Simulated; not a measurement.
# K4Se8La4S, r2SCAN: a self-consistent calculation at fixed positions

Program: an electronic-structure code (development build), plane waves with its own PAW datasets. The cell is a crystal's, with a point defect. It was generated, and needn't be a real material.

## Input

Lengths are in Å, energies in eV and positions fractional. Keys for the starting density, mixing and convergence are left out.

```yaml
crystal:
  lattice:
    - [6.921995, 3.740009, -0.187904]
    - [-4.89852, 7.971672, 0.229643]
    - [-0.405872, 5.311312, 7.981235]
  atoms:
    - { symbol: K, position: [0.033248, 0.046522, 0.448773] }
    - { symbol: K, position: [0.978214, 0.468425, 0.50278] }
    - { symbol: K, position: [0.49938, 0.791255, 0.46867] }
    - { symbol: K, position: [0.469751, 0.253892, 0.493894] }
    - { symbol: Se, position: [0.197395, 0.352732, 0.787832] }
    - { symbol: Se, position: [0.243729, 0.859419, 0.752409] }
    - { symbol: Se, position: [0.718777, 0.117442, 0.779944] }
    - { symbol: Se, position: [0.724914, 0.6164, 0.790777] }
    - { symbol: Se, position: [0.250848, 0.408159, 0.200805] }
    - { symbol: Se, position: [0.256754, 0.873301, 0.213973] }
    - { symbol: Se, position: [0.770094, 0.123176, 0.23636] }
    - { symbol: Se, position: [0.770444, 0.65952, 0.195194] }
    - { symbol: La, position: [0.990099, 0.989118, 0.029005] }
    - { symbol: La, position: [0.983822, 0.562139, 0.977721] }
    - { symbol: La, position: [0.49152, 0.769209, 0.997095] }
    - { symbol: La, position: [0.535287, 0.264858, 0.956636] }
    - { symbol: S, position: [0.350539, 0.021256, 0.434829] }
kpoints:
  mp_grid: { grid: [3, 3, 3], shift: [0.0, 0.0, 0.5] }
magnetization:
  spin_polarized: false
scf:
  occupations: { method: cold, width: 0.1436 }
  lower_state_search: "off"
hamiltonian:
  pseudopotentials: { kind: paw }
  xc: r2scan
basis:
  ecutwfc: 500
```

## Result

- Free energy: -75986.9262 eV per cell, -4469.8192 eV per atom (its zero depends on the PAW datasets)
- Energy extrapolated to zero smearing: -75986.9262 eV per cell
- Valence electrons: 214
- k-points at the start of the run: 14
- Spin: not polarised

Electrons near each atom are the smooth valence density's integral over a sphere (radii in Å: K 1.40, Se 1.40, La 1.40, S 1.32). The spheres may overlap, only waves up to 11 Å⁻¹ are summed, and the values aren't ionic charges.

| Atom | Electrons |
|---|---|
| K 1 | 7.97 |
| K 2 | 7.82 |
| K 3 | 8.01 |
| K 4 | 7.89 |
| Se 5 | 14.99 |
| Se 6 | 15.04 |
| Se 7 | 15.10 |
| Se 8 | 15.09 |
| Se 9 | 15.01 |
| Se 10 | 15.04 |
| Se 11 | 14.98 |
| Se 12 | 15.13 |
| La 13 | 8.10 |
| La 14 | 8.10 |
| La 15 | 8.07 |
| La 16 | 8.02 |
| S 17 | 5.35 |

Long-wave Fourier components of the smooth valence density, as its integral over the cell times exp(-iG·r), in electrons:

| h k l | d, Å | Re | Im |
|---|---|---|---|
| 0 1 1 | 8.214 | -4.89 | 1.75 |
| 0 0 1 | 7.915 | 24.3 | -3.46 |
| 0 1 0 | 7.877 | 8.92 | 3.31 |
| 1 0 0 | 7.556 | 0.21 | -3.43 |
| 1 0 1 | 6.414 | 1.22 | 4.97 |
| 1 -1 0 | 6.070 | -7.68 | -0.47 |
| 1 1 1 | 5.807 | 4.53 | 5.84 |
| 1 -1 -1 | 5.344 | 1.64 | 6.96 |
| 1 1 0 | 4.993 | -6.92 | -5.61 |
| 1 0 -1 | 4.843 | 6.21 | 12.8 |
| 0 1 2 | 4.691 | 10.2 | 1.86 |
| 0 2 1 | 4.667 | -5.22 | -11.7 |
| 0 1 -1 | 4.502 | -15.4 | 15.1 |
| 1 1 2 | 4.423 | -4.97 | -8.31 |

This state isn't known to be the ground state.
